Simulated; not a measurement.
# Sn2Se2, PBE: a self-consistent calculation at fixed positions

Program: an electronic-structure code (development build), plane waves with its own PAW datasets. The cell is strained, with displaced atoms. It was generated, and needn't be a real material.

## Input

Lengths are in Å, energies in eV and positions fractional. Keys for the starting density, mixing and convergence are left out.

```yaml
crystal:
  lattice:
    - [4.475359, -0.096575, 0.082822]
    - [2.368817, -5.865832, 0.210011]
    - [-0.082975, 0.124394, -4.291779]
  atoms:
    - { symbol: Sn, position: [0.117676, 0.71653, 0.743231] }
    - { symbol: Sn, position: [0.963571, 0.192356, 0.187773] }
    - { symbol: Se, position: [0.365568, 0.258841, 0.766295] }
    - { symbol: Se, position: [0.667419, 0.704817, 0.29762] }
kpoints:
  mp_grid: { grid: [5, 3, 4], shift: [0.0, 0.5, 0.5] }
magnetization:
  spin_polarized: false
scf:
  occupations: { method: fermi_dirac }
  lower_state_search: "off"
hamiltonian:
  pseudopotentials: { kind: paw }
  xc: pbe
basis:
  ecutwfc: 420
```

## Result

- Free energy: -22988.1129 eV per cell, -5747.0282 eV per atom (its zero depends on the PAW datasets)
- Energy extrapolated to zero smearing: -22988.1114 eV per cell
- Valence electrons: 60
- k-points at the start of the run: 30
- Spin: not polarised

Electrons near each atom are the smooth valence density's integral over a sphere (radii in Å: Sn 1.40, Se 1.40). The spheres may overlap, only waves up to 11 Å⁻¹ are summed, and the values aren't ionic charges.

| Atom | Electrons |
|---|---|
| Sn 1 | 12.08 |
| Sn 2 | 12.00 |
| Se 3 | 14.97 |
| Se 4 | 14.91 |

Long-wave Fourier components of the smooth valence density, as its integral over the cell times exp(-iG·r), in electrons:

| h k l | d, Å | Re | Im |
|---|---|---|---|
| 0 1 0 | 5.806 | -3.05 | -0.01 |
| 0 0 1 | 4.284 | 0.97 | 1.27 |
| 1 1 0 | 4.232 | -7.37 | 0.14 |
| 1 0 0 | 4.113 | 2.35 | -2.94 |
| 0 1 -1 | 3.545 | -3.75 | -5.89 |
| 0 1 1 | 3.358 | 8.15 | -10.2 |
| 1 1 -1 | 3.097 | 32.0 | 0.82 |
| 1 2 0 | 2.990 | 5.46 | -1.78 |
| 1 0 -1 | 2.987 | -20.7 | 0.61 |
| 1 0 1 | 2.948 | 27.6 | -5.99 |
| 1 1 1 | 2.932 | -24.8 | -0.23 |
| 0 2 0 | 2.903 | -32.6 | -12.9 |
| 1 -1 0 | 2.866 | 13.3 | -0.95 |
| 1 2 -1 | 2.534 | 15.1 | 3.63 |

This state isn't known to be the ground state.
